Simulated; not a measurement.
# Tb10Rh6, a composed functional: a self-consistent calculation at fixed positions

Program: an electronic-structure code (development build), plane waves with its own PAW datasets. The cell is a known structure type with other elements put in, then strained and with its atoms displaced. It was generated, and needn't be a real material.

## Input

Lengths are in Å, energies in eV and positions fractional. Keys for the starting density, mixing and convergence are left out.

```yaml
crystal:
  lattice:
    - [8.249794, 0.045321, -0.036697]
    - [-4.085648, 7.171502, 0.108832]
    - [-0.02871, 0.08174, 6.459898]
  atoms:
    - { symbol: Tb, position: [0.338162, 0.665622, 0.998173] }
    - { symbol: Tb, position: [0.669872, 0.340287, 0.49057] }
    - { symbol: Tb, position: [0.668067, 0.33355, 0.002429] }
    - { symbol: Tb, position: [0.332231, 0.66591, 0.496803] }
    - { symbol: Rh, position: [0.593108, 0.993569, 0.244942] }
    - { symbol: Rh, position: [0.599841, 0.595604, 0.756024] }
    - { symbol: Rh, position: [0.010957, 0.604158, 0.249965] }
    - { symbol: Rh, position: [0.398373, 0.998477, 0.750851] }
    - { symbol: Rh, position: [0.394715, 0.39536, 0.252211] }
    - { symbol: Rh, position: [0.004311, 0.403115, 0.749104] }
    - { symbol: Tb, position: [0.245707, 0.002303, 0.255297] }
    - { symbol: Tb, position: [0.24474, 0.243496, 0.745015] }
    - { symbol: Tb, position: [0.996198, 0.247549, 0.248538] }
    - { symbol: Tb, position: [0.762441, 0.002981, 0.751234] }
    - { symbol: Tb, position: [0.753731, 0.757277, 0.250791] }
    - { symbol: Tb, position: [0.005075, 0.752741, 0.749885] }
kpoints:
  mp_grid: { grid: [3, 3, 3], shift: [0.0, 0.5, 0.0] }
magnetization:
  spin_polarized: false
scf:
  occupations: { method: fermi_dirac }
hamiltonian:
  pseudopotentials: { kind: paw }
  xc: { exchange: r2scan, correlation: pbe }
basis:
  ecutwfc: 500
```

## Result

- Free energy: -137998.3595 eV per cell, -8624.8975 eV per atom (its zero depends on the PAW datasets)
- Energy extrapolated to zero smearing: -137997.8898 eV per cell
- Valence electrons: 292
- k-points at the start of the run: 14
- Spin: not polarised

Electrons near each atom are the smooth valence density's integral over a sphere (radii in Å: Tb 1.40, Rh 1.40). The spheres may overlap, only waves up to 11 Å⁻¹ are summed, and the values aren't ionic charges.

| Atom | Electrons |
|---|---|
| Tb 1 | 16.89 |
| Tb 2 | 16.86 |
| Tb 3 | 16.87 |
| Tb 4 | 16.89 |
| Rh 5 | 16.30 |
| Rh 6 | 16.29 |
| Rh 7 | 16.30 |
| Rh 8 | 16.28 |
| Rh 9 | 16.31 |
| Rh 10 | 16.30 |
| Tb 11 | 16.80 |
| Tb 12 | 16.80 |
| Tb 13 | 16.79 |
| Tb 14 | 16.77 |
| Tb 15 | 16.78 |
| Tb 16 | 16.79 |

Long-wave Fourier components of the smooth valence density, as its integral over the cell times exp(-iG·r), in electrons:

| h k l | d, Å | Re | Im |
|---|---|---|---|
| 0 1 0 | 7.192 | -18.1 | 0.38 |
| 1 0 0 | 7.191 | -16.5 | -2.36 |
| 1 -1 0 | 7.122 | -17.6 | 0.63 |
| 0 0 1 | 6.458 | -0.02 | -1.39 |
| 0 1 1 | 4.867 | 0.08 | 0.18 |
| 1 -1 -1 | 4.833 | -0.96 | 0.20 |
| 1 0 1 | 4.816 | -0.92 | 3.61 |
| 1 0 -1 | 4.793 | -1.77 | 0.20 |
| 0 1 -1 | 4.746 | 0.70 | 0.59 |
| 1 -1 1 | 4.736 | -0.06 | 2.64 |
| 1 1 0 | 4.165 | -4.14 | -0.66 |
| 1 -2 0 | 4.125 | -3.16 | 1.64 |
| 2 -1 0 | 4.125 | -6.70 | 1.73 |
| 0 2 0 | 3.596 | -11.3 | 1.05 |

This state isn't known to be the ground state.
